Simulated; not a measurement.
# Gd2N2, r2SCAN: a self-consistent calculation at fixed positions

Program: an electronic-structure code (development build), plane waves with its own PAW datasets. The cell matches entry 9008638 of the Crystallography Open Database, at 1.006 times its volume per atom.

## Input

Lengths are in Å, energies in eV and positions fractional. Keys for the starting density, mixing and convergence are left out.

```yaml
crystal:
  lattice:
    - [2.50474961, 2.50474961, 5.00949921]
    - [5.00949921, 2.50474961, 2.50474961]
    - [2.50474961, 5.00949921, 2.50474961]
  atoms:
    - { symbol: Gd, position: [0.0, 0.0, 0.0], spin: 7.0 }
    - { symbol: Gd, position: [0.5, 0.5, 0.5], spin: 7.0 }
    - { symbol: "N", position: [0.25, 0.25, 0.25] }
    - { symbol: "N", position: [0.75, 0.75, 0.75] }
kpoints:
  mp_grid: { grid: [6, 6, 6], shift: [0.0, 0.0, 0.0] }
magnetization:
  spin_polarized: true
scf:
  occupations: { method: tetrahedron }
hamiltonian:
  pseudopotentials: { kind: paw }
  xc: r2scan
basis:
  ecutwfc: 500
```

## Result

- Free energy: -19469.1929 eV per cell, -4867.2982 eV per atom (its zero depends on the PAW datasets)
- Valence electrons: 46
- k-points at the start of the run: 32
- Spin: collinear
- Total spin moment of the cell: about 14.0 μB

Electrons near each atom are the smooth valence density's integral over a sphere (radii in Å: Gd 1.40, N 1.02). The spheres may overlap, only waves up to 11 Å⁻¹ are summed, and the values aren't ionic charges. The spin moments are the program's own, from other spheres that don't overlap.

| Atom | Electrons | Spin moment, μB |
|---|---|---|
| Gd 1 | 15.78 | 6.93 |
| Gd 2 | 15.78 | 6.93 |
| N 3 | 4.83 | -0.13 |
| N 4 | 4.83 | -0.13 |

Long-wave Fourier components of the smooth valence density, as its integral over the cell times exp(-iG·r), in electrons:

| h k l | d, Å | Re | Im |
|---|---|---|---|
| 2 2 2 | 2.892 | 13.3 | 0.00 |
| 1 1 0 | 2.892 | 13.3 | 0.00 |
| 0 1 1 | 2.892 | 13.3 | 0.00 |
| 1 0 1 | 2.892 | 13.3 | 0.00 |
| 1 1 2 | 2.505 | 23.5 | 0.00 |
| 1 2 1 | 2.505 | 23.5 | 0.00 |
| 2 1 1 | 2.505 | 23.5 | 0.00 |
| 3 3 2 | 1.771 | 13.6 | 0.00 |
| 2 3 3 | 1.771 | 13.6 | 0.00 |
| 3 2 3 | 1.771 | 13.6 | 0.00 |
| 0 1 -1 | 1.771 | 13.5 | 0.00 |
| 1 0 -1 | 1.771 | 13.5 | 0.00 |
| 1 -1 0 | 1.771 | 13.5 | 0.00 |
| 3 3 4 | 1.510 | 5.40 | 0.00 |

This state isn't known to be the ground state.
